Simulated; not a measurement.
# PrFe5, r2SCAN: a self-consistent calculation at fixed positions

Program: an electronic-structure code (development build), plane waves with its own PAW datasets. The cell is a known structure type with other elements put in, then strained and with its atoms displaced. It was generated, and needn't be a real material.

## Input

Lengths are in Å, energies in eV and positions fractional. Keys for the starting density, mixing and convergence are left out.

```yaml
crystal:
  lattice:
    - [5.095854, -0.004614, 0.036915]
    - [-2.551923, 4.424927, -0.018956]
    - [0.030887, -0.000482, 4.214339]
  atoms:
    - { symbol: Pr, position: [0.995839, 0.994337, 0.013296] }
    - { symbol: Fe, position: [0.34601, 0.670012, 0.996056] }
    - { symbol: Fe, position: [0.659619, 0.32227, 0.991659] }
    - { symbol: Fe, position: [0.501791, 0.991277, 0.492515] }
    - { symbol: Fe, position: [0.496477, 0.502179, 0.496566] }
    - { symbol: Fe, position: [0.006684, 0.504955, 0.490011] }
kpoints:
  mp_grid: { grid: [4, 4, 4], shift: [0.5, 0.0, 0.0] }
magnetization:
  spin_polarized: false
scf:
  occupations: { method: fermi_dirac }
  lower_state_search: standard
hamiltonian:
  pseudopotentials: { kind: paw }
  xc: r2scan
basis:
  ecutwfc: 500
```

## Result

- Free energy: -29371.3247 eV per cell, -4895.2208 eV per atom (its zero depends on the PAW datasets)
- Energy extrapolated to zero smearing: -29370.9779 eV per cell
- Valence electrons: 93
- k-points at the start of the run: 32
- Spin: not polarised

Electrons near each atom are the smooth valence density's integral over a sphere (radii in Å: Pr 1.40, Fe 1.40). The spheres may overlap, only waves up to 11 Å⁻¹ are summed, and the values aren't ionic charges.

| Atom | Electrons |
|---|---|
| Pr 1 | 10.41 |
| Fe 2 | 15.73 |
| Fe 3 | 15.67 |
| Fe 4 | 15.74 |
| Fe 5 | 15.73 |
| Fe 6 | 15.70 |

Long-wave Fourier components of the smooth valence density, as its integral over the cell times exp(-iG·r), in electrons:

| h k l | d, Å | Re | Im |
|---|---|---|---|
| 0 1 0 | 4.423 | -17.6 | 1.36 |
| 1 -1 0 | 4.419 | -18.2 | 2.01 |
| 1 0 0 | 4.412 | -20.1 | -0.23 |
| 0 0 1 | 4.214 | -5.17 | -1.42 |
| 1 -1 1 | 3.069 | 6.31 | -0.79 |
| 1 0 1 | 3.067 | 4.18 | 0.09 |
| 0 1 -1 | 3.051 | 6.20 | -0.76 |
| 0 1 1 | 3.050 | 6.93 | -1.65 |
| 1 -1 -1 | 3.030 | 5.57 | -0.98 |
| 1 0 -1 | 3.028 | 4.66 | 1.88 |
| 1 -2 0 | 2.554 | 14.5 | -0.62 |
| 1 1 0 | 2.550 | 14.3 | 0.77 |
| 2 -1 0 | 2.548 | 14.3 | -2.00 |
| 0 2 0 | 2.211 | 19.9 | -0.11 |

This state isn't known to be the ground state.
